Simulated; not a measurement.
# Cd2V4N8, r2SCAN: a self-consistent calculation at fixed positions

Program: an electronic-structure code (development build), plane waves with its own PAW datasets. The cell is a known structure type with other elements put in, at an estimated volume. It was generated, and needn't be a real material.

## Input

Lengths are in Å, energies in eV and positions fractional. Keys for the starting density, mixing and convergence are left out.

```yaml
crystal:
  lattice:
    - [0.0, 4.456148, 4.456148]
    - [4.456148, 0.0, 4.456148]
    - [4.456148, 4.456148, 0.0]
  atoms:
    - { symbol: Cd, position: [0.0, 0.0, 0.0] }
    - { symbol: Cd, position: [0.25, 0.25, 0.25] }
    - { symbol: V, position: [0.625, 0.625, 0.625] }
    - { symbol: V, position: [0.125, 0.625, 0.625] }
    - { symbol: V, position: [0.625, 0.625, 0.125] }
    - { symbol: V, position: [0.625, 0.125, 0.625] }
    - { symbol: "N", position: [0.394, 0.394, 0.394] }
    - { symbol: "N", position: [0.432, 0.856, 0.856] }
    - { symbol: "N", position: [0.394, 0.394, 0.818] }
    - { symbol: "N", position: [0.856, 0.432, 0.856] }
    - { symbol: "N", position: [0.818, 0.394, 0.394] }
    - { symbol: "N", position: [0.856, 0.856, 0.856] }
    - { symbol: "N", position: [0.394, 0.818, 0.394] }
    - { symbol: "N", position: [0.856, 0.856, 0.432] }
kpoints:
  mp_grid: { grid: [4, 4, 4], shift: [0.0, 0.0, 0.0] }
magnetization:
  spin_polarized: false
scf:
  occupations: { method: fermi_dirac }
  lower_state_search: "off"
hamiltonian:
  pseudopotentials: { kind: paw }
  xc: r2scan
basis:
  ecutwfc: 500
```

## Result

- Free energy: -31287.1124 eV per cell, -2234.7937 eV per atom (its zero depends on the PAW datasets)
- Energy extrapolated to zero smearing: -31287.0625 eV per cell
- Valence electrons: 132
- k-points at the start of the run: 8
- Spin: not polarised

Electrons near each atom are the smooth valence density's integral over a sphere (radii in Å: Cd 1.40, V 1.40, N 1.02). The spheres may overlap, only waves up to 11 Å⁻¹ are summed, and the values aren't ionic charges.

| Atom | Electrons |
|---|---|
| Cd 1 | 18.79 |
| Cd 2 | 18.79 |
| V 3 | 12.53 |
| V 4 | 12.53 |
| V 5 | 12.53 |
| V 6 | 12.53 |
| N 7 | 4.81 |
| N 8 | 4.81 |
| N 9 | 4.81 |
| N 10 | 4.81 |
| N 11 | 4.81 |
| N 12 | 4.81 |
| N 13 | 4.81 |
| N 14 | 4.81 |

Long-wave Fourier components of the smooth valence density, as its integral over the cell times exp(-iG·r), in electrons:

| h k l | d, Å | Re | Im |
|---|---|---|---|
| 0 0 1 | 5.146 | -2.52 | 2.52 |
| 0 1 0 | 5.146 | -2.52 | 2.52 |
| 1 0 0 | 5.146 | -2.52 | 2.52 |
| 1 1 1 | 5.146 | -2.52 | -2.52 |
| 0 1 -1 | 3.151 | 29.3 | 0.00 |
| 1 0 -1 | 3.151 | 29.3 | 0.00 |
| 1 1 2 | 3.151 | 29.3 | 0.00 |
| 1 2 1 | 3.151 | 29.3 | 0.00 |
| 1 -1 0 | 3.151 | 29.3 | 0.00 |
| 2 1 1 | 3.151 | 29.3 | 0.00 |
| 0 1 2 | 2.687 | 21.9 | 21.9 |
| 0 2 1 | 2.687 | 21.9 | 21.9 |
| 1 0 2 | 2.687 | 21.9 | 21.9 |
| 1 1 -1 | 2.687 | 21.9 | -21.9 |

This state isn't known to be the ground state.
